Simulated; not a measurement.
# F4Cr2, PBE0: a self-consistent calculation at fixed positions

Program: an electronic-structure code (development build), plane waves with its own PAW datasets. The cell is a known structure type with other elements put in, at an estimated volume. It was generated, and needn't be a real material. It carries a charge of -2 e.

## Input

Lengths are in Å, energies in eV and positions fractional. Keys for the starting density, mixing and convergence are left out.

```yaml
crystal:
  lattice:
    - [4.754381, 0.0, 0.0]
    - [0.0, 4.754381, 0.0]
    - [0.0, 0.0, 3.238554]
  atoms:
    - { symbol: F, position: [0.3046, 0.3046, 0.0], spin: 0.0 }
    - { symbol: F, position: [0.1954, 0.8046, 0.5], spin: 0.0 }
    - { symbol: F, position: [0.6954, 0.6954, 0.0], spin: 0.0 }
    - { symbol: F, position: [0.8046, 0.1954, 0.5], spin: 0.0 }
    - { symbol: Cr, position: [0.0, 0.0, 0.0], spin: 3.0 }
    - { symbol: Cr, position: [0.5, 0.5, 0.5], spin: 3.0 }
kpoints:
  mp_grid: { grid: [2, 2, 3], shift: [0, 0, 0] }
magnetization:
  spin_polarized: true
scf:
  occupations: { method: fermi_dirac, width: 0.0749 }
hamiltonian:
  pseudopotentials: { kind: paw }
  xc: pbe0
total_charge: -2
basis:
  ecutwfc: 420
```

## Result

The hybrid ran on the mesh above. Its free energy and density were then corrected to a 4×4×6 mesh, by adding the change that a PBE run showed between the two meshes.

- Free energy: -9969.9937 eV per cell, -1661.6656 eV per atom (its zero depends on the PAW datasets)
- Valence electrons: 58
- Spin: collinear
- Total spin moment of the cell: about 9.6 μB

Electrons near each atom are the smooth valence density's integral over a sphere (radii in Å: F 0.96, Cr 1.40). The spheres may overlap, only waves up to 11 Å⁻¹ are summed, and the values aren't ionic charges. The spin moments are the program's own, from other spheres that don't overlap.

| Atom | Electrons | Spin moment, μB |
|---|---|---|
| F 1 | 6.87 | 0.10 |
| F 2 | 6.87 | 0.10 |
| F 3 | 6.87 | 0.10 |
| F 4 | 6.87 | 0.10 |
| Cr 5 | 13.90 | 3.72 |
| Cr 6 | 13.90 | 3.72 |

Long-wave Fourier components of the smooth valence density, as the integral over the cell of the density times exp(-iG·r), in electrons:

| h k l | d, Å | Re | Im |
|---|---|---|---|
| 1 1 0 | 3.362 | 23.1 | 0.00 |
| 1 -1 0 | 3.362 | 23.1 | 0.00 |
| 0 1 1 | 2.677 | 11.0 | 0.00 |
| 0 1 -1 | 2.677 | 11.0 | 0.00 |
| 1 0 1 | 2.677 | 11.0 | 0.00 |
| 1 0 -1 | 2.677 | 11.0 | 0.00 |
| 0 2 0 | 2.377 | 1.66 | 0.00 |
| 2 0 0 | 2.377 | 1.66 | 0.00 |
| 1 1 1 | 2.332 | -16.6 | 0.00 |
| 1 1 -1 | 2.332 | -16.6 | 0.00 |
| 1 -1 1 | 2.332 | 16.6 | 0.00 |
| 1 -1 -1 | 2.332 | 16.6 | 0.00 |
| 1 2 0 | 2.126 | 10.3 | 0.00 |
| 1 -2 0 | 2.126 | -10.3 | 0.00 |

This state isn't known to be the ground state. The atoms' spin moments are those before the correction to the finer mesh. A hybrid can settle in a wrong state on a partly filled d or f shell, so these values are doubtful.
